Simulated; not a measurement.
# Sr4Fe2F2O6, PBE: a self-consistent calculation at fixed positions

Program: an electronic-structure code (development build), plane waves with its own PAW datasets. The cell is strained, with displaced atoms. It was generated, and needn't be a real material.

## Input

Lengths are in Å, energies in eV and positions fractional. Keys for the starting density, mixing and convergence are left out.

```yaml
crystal:
  lattice:
    - [3.729857, 0.045349, 0.002832]
    - [0.045349, 3.777436, -0.022063]
    - [0.00965, -0.075179, 12.711565]
  atoms:
    - { symbol: Sr, position: [0.223455, 0.250228, 0.123949] }
    - { symbol: Sr, position: [0.741169, 0.741383, 0.88055] }
    - { symbol: Sr, position: [0.239944, 0.261652, 0.392975] }
    - { symbol: Sr, position: [0.744775, 0.740387, 0.599274] }
    - { symbol: Fe, position: [0.772995, 0.745207, 0.266588] }
    - { symbol: Fe, position: [0.249658, 0.25268, 0.731192] }
    - { symbol: F, position: [0.72605, 0.771771, 0.0705] }
    - { symbol: F, position: [0.245217, 0.241124, 0.93833] }
    - { symbol: O, position: [0.243677, 0.753984, 0.251846] }
    - { symbol: O, position: [0.775901, 0.256164, 0.23372] }
    - { symbol: O, position: [0.751005, 0.252944, 0.753105] }
    - { symbol: O, position: [0.269982, 0.717857, 0.759662] }
    - { symbol: O, position: [0.740302, 0.75754, 0.414343] }
    - { symbol: O, position: [0.222725, 0.273693, 0.58559] }
kpoints:
  mp_grid: { grid: [5, 5, 2], shift: [0.0, 0.5, 0.5] }
magnetization:
  spin_polarized: false
scf:
  occupations: { method: fermi_dirac }
  lower_state_search: "off"
hamiltonian:
  pseudopotentials: { kind: paw }
  xc: pbe
basis:
  ecutwfc: 420
```

## Result

- Free energy: -28171.7199 eV per cell, -2012.2657 eV per atom (its zero depends on the PAW datasets)
- Energy extrapolated to zero smearing: -28171.5605 eV per cell
- Valence electrons: 122
- k-points at the start of the run: 25
- Spin: not polarised

Electrons near each atom are the smooth valence density's integral over a sphere (radii in Å: Sr 1.40, Fe 1.40, F 0.96, O 0.95). The spheres may overlap, only waves up to 11 Å⁻¹ are summed, and the values aren't ionic charges.

| Atom | Electrons |
|---|---|
| Sr 1 | 8.30 |
| Sr 2 | 8.20 |
| Sr 3 | 8.16 |
| Sr 4 | 8.17 |
| Fe 5 | 16.95 |
| Fe 6 | 16.96 |
| F 7 | 6.71 |
| F 8 | 6.71 |
| O 9 | 5.78 |
| O 10 | 5.77 |
| O 11 | 5.74 |
| O 12 | 5.75 |
| O 13 | 5.67 |
| O 14 | 5.68 |

Long-wave Fourier components of the smooth valence density, as its integral over the cell times exp(-iG·r), in electrons:

| h k l | d, Å | Re | Im |
|---|---|---|---|
| 0 0 1 | 12.711 | -1.45 | -0.92 |
| 0 0 2 | 6.355 | -31.7 | -0.83 |
| 0 0 3 | 4.237 | 6.53 | 0.39 |
| 0 1 0 | 3.776 | -2.23 | -0.13 |
| 1 0 0 | 3.729 | 2.91 | -0.06 |
| 0 1 -1 | 3.632 | -18.0 | 1.22 |
| 0 1 1 | 3.608 | 21.7 | -2.24 |
| 1 0 1 | 3.580 | 18.6 | -3.21 |
| 1 0 -1 | 3.577 | -20.5 | 3.75 |
| 0 1 -2 | 3.264 | 9.09 | 0.27 |
| 0 1 2 | 3.230 | -5.17 | 0.23 |
| 1 0 2 | 3.219 | -6.26 | -0.29 |
| 1 0 -2 | 3.214 | 1.79 | 1.07 |
| 0 0 4 | 3.178 | 14.6 | 0.57 |

This state isn't known to be the ground state.
